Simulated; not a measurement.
# Li2P2S6, r2SCAN: a self-consistent calculation at fixed positions

Program: an electronic-structure code (development build), plane waves with its own PAW datasets. The cell is a known structure type with other elements put in, at an estimated volume, with no exact symmetry. It was generated, and needn't be a real material.

## Input

Lengths are in Å, energies in eV and positions fractional. Keys for the starting density, mixing and convergence are left out.

```yaml
crystal:
  lattice:
    - [5.48000761, 3.45370657, -0.12040926]
    - [5.44456032, -3.39747431, -0.02552668]
    - [3.80023582, 0.09107051, -5.36037223]
  atoms:
    - { symbol: Li, position: [0.258845, 0.740736, 0.002544] }
    - { symbol: Li, position: [0.740392, 0.293639, 0.992586] }
    - { symbol: P, position: [0.104733, 0.190249, 0.408038] }
    - { symbol: P, position: [0.836021, 0.841046, 0.590732] }
    - { symbol: S, position: [0.760145, 0.201839, 0.517745] }
    - { symbol: S, position: [0.208591, 0.751183, 0.514044] }
    - { symbol: S, position: [0.180952, 0.234474, 0.63703] }
    - { symbol: S, position: [0.820921, 0.771463, 0.320935] }
    - { symbol: S, position: [0.338809, 0.320075, 0.078224] }
    - { symbol: S, position: [0.665327, 0.702188, 0.945893] }
kpoints:
  mp_grid: { grid: [4, 4, 4], shift: [0.0, 0.0, 0.5] }
magnetization:
  spin_polarized: false
scf:
  occupations: { method: cold, width: 0.1239 }
  lower_state_search: "off"
hamiltonian:
  pseudopotentials: { kind: paw }
  xc: r2scan
basis:
  ecutwfc: 500
```

## Result

- Free energy: -7368.4393 eV per cell, -736.8439 eV per atom (its zero depends on the PAW datasets)
- Energy extrapolated to zero smearing: -7368.4393 eV per cell
- Valence electrons: 52
- k-points at the start of the run: 32
- Spin: not polarised

Electrons near each atom are the smooth valence density's integral over a sphere (radii in Å: Li 1.40, P 1.39, S 1.32). The spheres may overlap, only waves up to 11 Å⁻¹ are summed, and the values aren't ionic charges.

| Atom | Electrons |
|---|---|
| Li 1 | 2.75 |
| Li 2 | 2.76 |
| P 3 | 5.77 |
| P 4 | 5.86 |
| S 5 | 5.81 |
| S 6 | 5.42 |
| S 7 | 5.52 |
| S 8 | 5.40 |
| S 9 | 5.64 |
| S 10 | 5.64 |

Long-wave Fourier components of the smooth valence density, as its integral over the cell times exp(-iG·r), in electrons:

| h k l | d, Å | Re | Im |
|---|---|---|---|
| 0 1 0 | 5.431 | 1.51 | 0.31 |
| 1 0 0 | 5.392 | 4.90 | 0.90 |
| 0 0 1 | 5.308 | -6.64 | -0.38 |
| 1 1 1 | 5.232 | 0.58 | -0.59 |
| 1 0 1 | 4.808 | -10.6 | 0.19 |
| 0 1 1 | 4.676 | -6.62 | 2.05 |
| 1 1 0 | 4.414 | -2.02 | 1.98 |
| 1 -1 0 | 3.425 | 6.57 | 1.46 |
| 1 1 2 | 3.284 | 12.6 | -0.39 |
| 0 1 -1 | 3.278 | -6.38 | 0.63 |
| 2 1 1 | 3.226 | 6.88 | -0.62 |
| 1 0 -1 | 3.218 | -8.00 | 0.35 |
| 1 2 1 | 3.201 | 5.12 | -1.50 |
| 1 -1 1 | 2.914 | -0.70 | -2.22 |

This state isn't known to be the ground state.
